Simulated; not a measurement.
# HoSi6, r2SCAN: a self-consistent calculation at fixed positions

Program: an electronic-structure code (development build), plane waves with its own PAW datasets. The cell is disordered. It was generated, and needn't be a real material.

## Input

Lengths are in Å, energies in eV and positions fractional. Keys for the starting density, mixing and convergence are left out.

```yaml
crystal:
  lattice:
    - [5.937427, -0.452822, 0.657459]
    - [0.33575, 4.822143, -0.275275]
    - [-0.347857, 0.210978, 4.563921]
  atoms:
    - { symbol: Ho, position: [0.111905, 0.440351, 0.138073] }
    - { symbol: Si, position: [0.61199, 0.41964, 0.14198] }
    - { symbol: Si, position: [0.078908, 0.891034, 0.697103] }
    - { symbol: Si, position: [0.702453, 0.732879, 0.556692] }
    - { symbol: Si, position: [0.787312, 0.247629, 0.677804] }
    - { symbol: Si, position: [0.422702, 0.095703, 0.484077] }
    - { symbol: Si, position: [0.468381, 0.875218, 0.990582] }
kpoints:
  mp_grid: { grid: [3, 4, 4], shift: [0.5, 0.5, 0.0] }
magnetization:
  spin_polarized: false
scf:
  occupations: { method: fermi_dirac }
  lower_state_search: standard
hamiltonian:
  pseudopotentials: { kind: paw }
  xc: r2scan
basis:
  ecutwfc: 500
```

## Result

- Free energy: -15160.5537 eV per cell, -2165.7934 eV per atom (its zero depends on the PAW datasets)
- Energy extrapolated to zero smearing: -15160.3334 eV per cell
- Valence electrons: 45
- k-points at the start of the run: 24
- Spin: not polarised

Electrons near each atom are the smooth valence density's integral over a sphere (radii in Å: Ho 1.40, Si 1.40). The spheres may overlap, only waves up to 11 Å⁻¹ are summed, and the values aren't ionic charges.

| Atom | Electrons |
|---|---|
| Ho 1 | 18.91 |
| Si 2 | 3.45 |
| Si 3 | 3.32 |
| Si 4 | 3.51 |
| Si 5 | 3.49 |
| Si 6 | 3.56 |
| Si 7 | 3.37 |

Long-wave Fourier components of the smooth valence density, as its integral over the cell times exp(-iG·r), in electrons:

| h k l | d, Å | Re | Im |
|---|---|---|---|
| 1 0 0 | 5.988 | 8.69 | -7.64 |
| 0 1 0 | 4.841 | -12.7 | -5.56 |
| 0 0 1 | 4.579 | 8.43 | -9.68 |
| 1 -1 0 | 3.787 | -8.32 | 10.5 |
| 1 1 0 | 3.742 | -13.7 | 2.65 |
| 1 0 1 | 3.692 | -1.63 | -13.4 |
| 1 0 -1 | 3.585 | 14.3 | -0.89 |
| 0 1 -1 | 3.353 | -5.11 | -15.2 |
| 0 1 1 | 3.301 | -14.6 | 9.05 |
| 2 0 0 | 2.994 | 2.74 | -14.0 |
| 1 -1 1 | 2.965 | 3.89 | 12.9 |
| 1 1 1 | 2.907 | -3.60 | 12.5 |
| 1 1 -1 | 2.888 | -10.2 | -8.11 |
| 1 -1 -1 | 2.874 | -13.3 | 4.02 |

This state isn't known to be the ground state.
